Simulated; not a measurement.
# K2CaC2O6, r2SCAN: a self-consistent calculation at fixed positions

Program: an electronic-structure code (development build), plane waves with its own PAW datasets. The cell is a slab in vacuum. It was generated, and needn't be a real material.

## Input

Lengths are in Å, energies in eV and positions fractional. Keys for the starting density, mixing and convergence are left out.

```yaml
crystal:
  lattice:
    - [5.312876, 0.0, 0.0]
    - [-2.655253, -6.164352, 0.0]
    - [0.0, 0.0, 12.99793]
  atoms:
    - { symbol: K, position: [0.338269, 0.575326, 0.110837] }
    - { symbol: K, position: [0.169108, 0.215776, 0.302556] }
    - { symbol: Ca, position: [0.044367, 0.974904, 0.03983] }
    - { symbol: C, position: [0.87039, 0.640017, 0.233747] }
    - { symbol: C, position: [0.617534, 0.140926, 0.181555] }
    - { symbol: O, position: [0.903488, 0.687933, 0.141832] }
    - { symbol: O, position: [0.070102, 0.609113, 0.286789] }
    - { symbol: O, position: [0.672669, 0.609714, 0.285959] }
    - { symbol: O, position: [0.595744, 0.091755, 0.275443] }
    - { symbol: O, position: [0.847821, 0.175115, 0.129157] }
    - { symbol: O, position: [0.414977, 0.166176, 0.133395] }
kpoints:
  mp_grid: { grid: [4, 3, 1], shift: [0.5, 0.0, 0.0] }
magnetization:
  spin_polarized: false
scf:
  occupations: { method: methfessel_paxton, width: 0.1215 }
  lower_state_search: "off"
hamiltonian:
  pseudopotentials: { kind: paw }
  xc: r2scan
basis:
  ecutwfc: 500
```

## Result

- Free energy: -8823.6311 eV per cell, -802.1483 eV per atom (its zero depends on the PAW datasets)
- Energy extrapolated to zero smearing: -8823.6287 eV per cell
- Valence electrons: 72
- k-points at the start of the run: 6
- Spin: not polarised

Electrons near each atom are the smooth valence density's integral over a sphere (radii in Å: K 1.40, Ca 1.40, C 1.06, O 0.95). The spheres may overlap, only waves up to 11 Å⁻¹ are summed, and the values aren't ionic charges.

| Atom | Electrons |
|---|---|
| K 1 | 7.84 |
| K 2 | 7.84 |
| Ca 3 | 8.49 |
| C 4 | 6.37 |
| C 5 | 5.77 |
| O 6 | 6.09 |
| O 7 | 5.82 |
| O 8 | 6.05 |
| O 9 | 5.96 |
| O 10 | 5.91 |
| O 11 | 5.96 |

Long-wave Fourier components of the smooth valence density, as its integral over the cell times exp(-iG·r), in electrons:

| h k l | d, Å | Re | Im |
|---|---|---|---|
| 0 0 1 | 12.998 | 22.9 | -54.4 |
| 0 0 2 | 6.499 | -21.0 | -20.3 |
| 0 1 0 | 6.164 | 2.09 | -3.24 |
| 0 1 1 | 5.570 | 2.98 | 2.88 |
| 0 1 -1 | 5.570 | 9.55 | -2.01 |
| 1 0 0 | 4.880 | 7.55 | 0.74 |
| 1 -1 0 | 4.879 | 4.08 | -6.98 |
| 1 0 1 | 4.568 | 7.42 | -4.01 |
| 1 0 -1 | 4.568 | 1.36 | 1.54 |
| 1 -1 1 | 4.568 | -2.01 | -1.26 |
| 1 -1 -1 | 4.568 | 9.22 | -2.57 |
| 0 1 2 | 4.473 | 7.33 | -1.06 |
| 0 1 -2 | 4.473 | 8.28 | 5.44 |
| 0 0 3 | 4.333 | 0.14 | 0.04 |

This state isn't known to be the ground state.
